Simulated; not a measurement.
# Tm4Ce4Ge4, PBE: a self-consistent calculation at fixed positions

Program: an electronic-structure code (development build), plane waves with its own PAW datasets. The cell is a known structure type with other elements put in, then strained and with its atoms displaced. It was generated, and needn't be a real material.

## Input

Lengths are in Å, energies in eV and positions fractional. Keys for the starting density, mixing and convergence are left out.

```yaml
crystal:
  lattice:
    - [7.458061, 0.069218, 0.039152]
    - [0.043531, 4.605382, 0.011166]
    - [0.041985, 0.019039, 8.057594]
  atoms:
    - { symbol: Tm, position: [0.990794, 0.266015, 0.677889] }
    - { symbol: Tm, position: [0.490502, 0.751247, 0.189056] }
    - { symbol: Tm, position: [0.49699, 0.232424, 0.815456] }
    - { symbol: Tm, position: [0.007918, 0.77772, 0.306546] }
    - { symbol: Ce, position: [0.341156, 0.237133, 0.438908] }
    - { symbol: Ce, position: [0.147137, 0.748905, 0.93876] }
    - { symbol: Ce, position: [0.84441, 0.261178, 0.054276] }
    - { symbol: Ce, position: [0.6538, 0.732766, 0.552633] }
    - { symbol: Ge, position: [0.213305, 0.263272, 0.117062] }
    - { symbol: Ge, position: [0.304071, 0.752591, 0.605425] }
    - { symbol: Ge, position: [0.717415, 0.235016, 0.394891] }
    - { symbol: Ge, position: [0.779827, 0.745947, 0.885805] }
kpoints:
  mp_grid: { grid: [3, 4, 3], shift: [0.5, 0.5, 0.0] }
magnetization:
  spin_polarized: false
scf:
  occupations: { method: fermi_dirac }
  lower_state_search: "off"
hamiltonian:
  pseudopotentials: { kind: paw }
  xc: pbe
basis:
  ecutwfc: 420
```

## Result

- Free energy: -95130.9275 eV per cell, -7927.5773 eV per atom (its zero depends on the PAW datasets)
- Energy extrapolated to zero smearing: -95130.0885 eV per cell
- Valence electrons: 196
- k-points at the start of the run: 18
- Spin: not polarised

Electrons near each atom are the smooth valence density's integral over a sphere (radii in Å: Tm 1.40, Ce 1.40, Ge 1.40). The spheres may overlap, only waves up to 11 Å⁻¹ are summed, and the values aren't ionic charges.

| Atom | Electrons |
|---|---|
| Tm 1 | 20.95 |
| Tm 2 | 20.97 |
| Tm 3 | 20.96 |
| Tm 4 | 20.98 |
| Ce 5 | 9.75 |
| Ce 6 | 9.66 |
| Ce 7 | 9.68 |
| Ce 8 | 9.77 |
| Ge 9 | 13.29 |
| Ge 10 | 13.32 |
| Ge 11 | 13.26 |
| Ge 12 | 13.27 |

Long-wave Fourier components of the smooth valence density, as its integral over the cell times exp(-iG·r), in electrons:

| h k l | d, Å | Re | Im |
|---|---|---|---|
| 0 0 1 | 8.057 | -1.41 | -1.32 |
| 1 0 0 | 7.457 | -1.10 | -0.77 |
| 1 0 1 | 5.501 | -7.56 | -1.99 |
| 1 0 -1 | 5.445 | 0.92 | 0.92 |
| 0 1 0 | 4.605 | 2.86 | 0.01 |
| 0 0 2 | 4.029 | -21.7 | -0.78 |
| 0 1 1 | 4.006 | 26.5 | -2.11 |
| 0 1 -1 | 3.990 | -29.9 | 4.48 |
| 1 1 0 | 3.951 | 0.50 | -2.30 |
| 1 -1 0 | 3.886 | -3.56 | 1.83 |
| 2 0 0 | 3.728 | 22.9 | 4.34 |
| 1 1 1 | 3.561 | -14.1 | -2.71 |
| 1 0 2 | 3.560 | -27.3 | 0.31 |
| 1 1 -1 | 3.534 | -16.9 | 10.0 |

This state isn't known to be the ground state.
